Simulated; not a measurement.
# Rh2Ba2, a composed functional: a self-consistent calculation at fixed positions

Program: an electronic-structure code (development build), plane waves with its own PAW datasets. The cell is a known structure type with other elements put in, then strained and with its atoms displaced. It was generated, and needn't be a real material.

## Input

Lengths are in Å, energies in eV and positions fractional. Keys for the starting density, mixing and convergence are left out.

```yaml
crystal:
  lattice:
    - [2.481379, 4.343121, -0.121402]
    - [-2.433132, 4.315265, -0.092034]
    - [-0.031476, -0.132072, 5.427368]
  atoms:
    - { symbol: Rh, position: [0.984567, 0.037953, 0.012197] }
    - { symbol: Rh, position: [0.994101, 0.990931, 0.524468] }
    - { symbol: Ba, position: [0.356507, 0.333644, 0.285253] }
    - { symbol: Ba, position: [0.687693, 0.645871, 0.729207] }
kpoints:
  mp_grid: { grid: [4, 4, 4], shift: [0.5, 0.5, 0.0] }
magnetization:
  spin_polarized: false
scf:
  occupations: { method: fermi_dirac }
  lower_state_search: "off"
hamiltonian:
  pseudopotentials: { kind: paw }
  xc: { exchange: b88, correlation: none }
basis:
  ecutwfc: 420
```

## Result

- Free energy: -24490.8100 eV per cell, -6122.7025 eV per atom (its zero depends on the PAW datasets)
- Energy extrapolated to zero smearing: -24490.7580 eV per cell
- Valence electrons: 54
- k-points at the start of the run: 32
- Spin: not polarised

Electrons near each atom are the smooth valence density's integral over a sphere (radii in Å: Rh 1.40, Ba 1.40). The spheres may overlap, only waves up to 11 Å⁻¹ are summed, and the values aren't ionic charges.

| Atom | Electrons |
|---|---|
| Rh 1 | 16.17 |
| Rh 2 | 16.28 |
| Ba 3 | 7.47 |
| Ba 4 | 7.48 |

Long-wave Fourier components of the smooth valence density, as its integral over the cell times exp(-iG·r), in electrons:

| h k l | d, Å | Re | Im |
|---|---|---|---|
| 0 0 1 | 5.422 | -2.27 | 1.24 |
| 1 1 0 | 4.325 | 22.1 | -0.28 |
| 1 0 0 | 4.293 | 21.4 | 2.61 |
| 0 1 0 | 4.253 | 20.4 | -2.82 |
| 1 1 -1 | 3.465 | -6.75 | -3.54 |
| 1 0 -1 | 3.423 | 8.04 | -0.92 |
| 0 1 -1 | 3.370 | 7.72 | -3.55 |
| 0 1 1 | 3.324 | -6.47 | -2.60 |
| 1 0 1 | 3.311 | -6.06 | 2.71 |
| 1 1 1 | 3.303 | 7.50 | -2.76 |
| 0 0 2 | 2.711 | 13.9 | -4.02 |
| 2 1 0 | 2.499 | 22.0 | -0.16 |
| 1 2 0 | 2.475 | 21.1 | -1.99 |
| 1 -1 0 | 2.457 | 21.1 | 1.86 |

This state isn't known to be the ground state.
